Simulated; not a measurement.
# Nd4Pb2Zn10, r2SCAN: a self-consistent calculation at fixed positions

Program: an electronic-structure code (development build), plane waves with its own PAW datasets. The cell is strained, with displaced atoms. It was generated, and needn't be a real material.

## Input

Lengths are in Å, energies in eV and positions fractional. Keys for the starting density, mixing and convergence are left out.

```yaml
crystal:
  lattice:
    - [4.434229, -0.054643, 0.044448]
    - [2.318953, -8.217731, 0.020913]
    - [-0.090888, -0.001438, -8.966461]
  atoms:
    - { symbol: Nd, position: [0.776746, 0.402457, 0.754796] }
    - { symbol: Nd, position: [0.242758, 0.588268, 0.241777] }
    - { symbol: Nd, position: [0.031749, 0.988499, 0.983633] }
    - { symbol: Nd, position: [0.011938, 0.998523, 0.498137] }
    - { symbol: Pb, position: [0.441566, 0.090514, 0.752049] }
    - { symbol: Pb, position: [0.605662, 0.90695, 0.237537] }
    - { symbol: Zn, position: [0.126622, 0.631646, 0.895157] }
    - { symbol: Zn, position: [0.852082, 0.341707, 0.402826] }
    - { symbol: Zn, position: [0.792463, 0.364457, 0.101723] }
    - { symbol: Zn, position: [0.216508, 0.60681, 0.609163] }
    - { symbol: Zn, position: [0.326055, 0.326373, 0.989801] }
    - { symbol: Zn, position: [0.642895, 0.673293, 0.490823] }
    - { symbol: Zn, position: [0.651056, 0.677741, 0.019526] }
    - { symbol: Zn, position: [0.339651, 0.332958, 0.510536] }
    - { symbol: Zn, position: [0.5823, 0.797852, 0.757428] }
    - { symbol: Zn, position: [0.392454, 0.216821, 0.257155] }
kpoints:
  mp_grid: { grid: [4, 3, 2], shift: [0.0, 0.0, 0.0] }
magnetization:
  spin_polarized: false
scf:
  occupations: { method: fermi_dirac }
  lower_state_search: standard
hamiltonian:
  pseudopotentials: { kind: paw }
  xc: r2scan
basis:
  ecutwfc: 500
```

## Result

- Free energy: -86473.5138 eV per cell, -5404.5946 eV per atom (its zero depends on the PAW datasets)
- Energy extrapolated to zero smearing: -86472.7875 eV per cell
- Valence electrons: 204
- k-points at the start of the run: 14
- Spin: not polarised

Electrons near each atom are the smooth valence density's integral over a sphere (radii in Å: Nd 1.40, Pb 1.40, Zn 1.40). The spheres may overlap, only waves up to 11 Å⁻¹ are summed, and the values aren't ionic charges.

| Atom | Electrons |
|---|---|
| Nd 1 | 11.57 |
| Nd 2 | 11.54 |
| Nd 3 | 11.53 |
| Nd 4 | 11.47 |
| Pb 5 | 12.36 |
| Pb 6 | 12.31 |
| Zn 7 | 11.48 |
| Zn 8 | 11.46 |
| Zn 9 | 11.45 |
| Zn 10 | 11.48 |
| Zn 11 | 11.48 |
| Zn 12 | 11.35 |
| Zn 13 | 11.52 |
| Zn 14 | 11.55 |
| Zn 15 | 11.47 |
| Zn 16 | 11.40 |

Long-wave Fourier components of the smooth valence density, as its integral over the cell times exp(-iG·r), in electrons:

| h k l | d, Å | Re | Im |
|---|---|---|---|
| 0 0 1 | 8.965 | 2.12 | 1.50 |
| 0 1 0 | 8.188 | -20.3 | -1.98 |
| 0 1 1 | 6.048 | -11.4 | 4.52 |
| 0 1 -1 | 6.044 | 12.7 | 3.64 |
| 0 0 2 | 4.482 | 9.86 | 0.60 |
| 1 1 0 | 4.306 | -13.1 | 0.55 |
| 1 0 0 | 4.252 | -17.7 | -2.02 |
| 0 2 0 | 4.094 | -10.2 | 3.64 |
| 0 1 2 | 3.933 | -11.4 | 4.08 |
| 0 1 -2 | 3.931 | -16.1 | -5.03 |
| 1 1 -1 | 3.911 | -6.65 | 1.86 |
| 1 0 -1 | 3.871 | -2.92 | 1.92 |
| 1 1 1 | 3.852 | -0.81 | -0.34 |
| 1 0 1 | 3.813 | 5.63 | 3.00 |

This state isn't known to be the ground state.
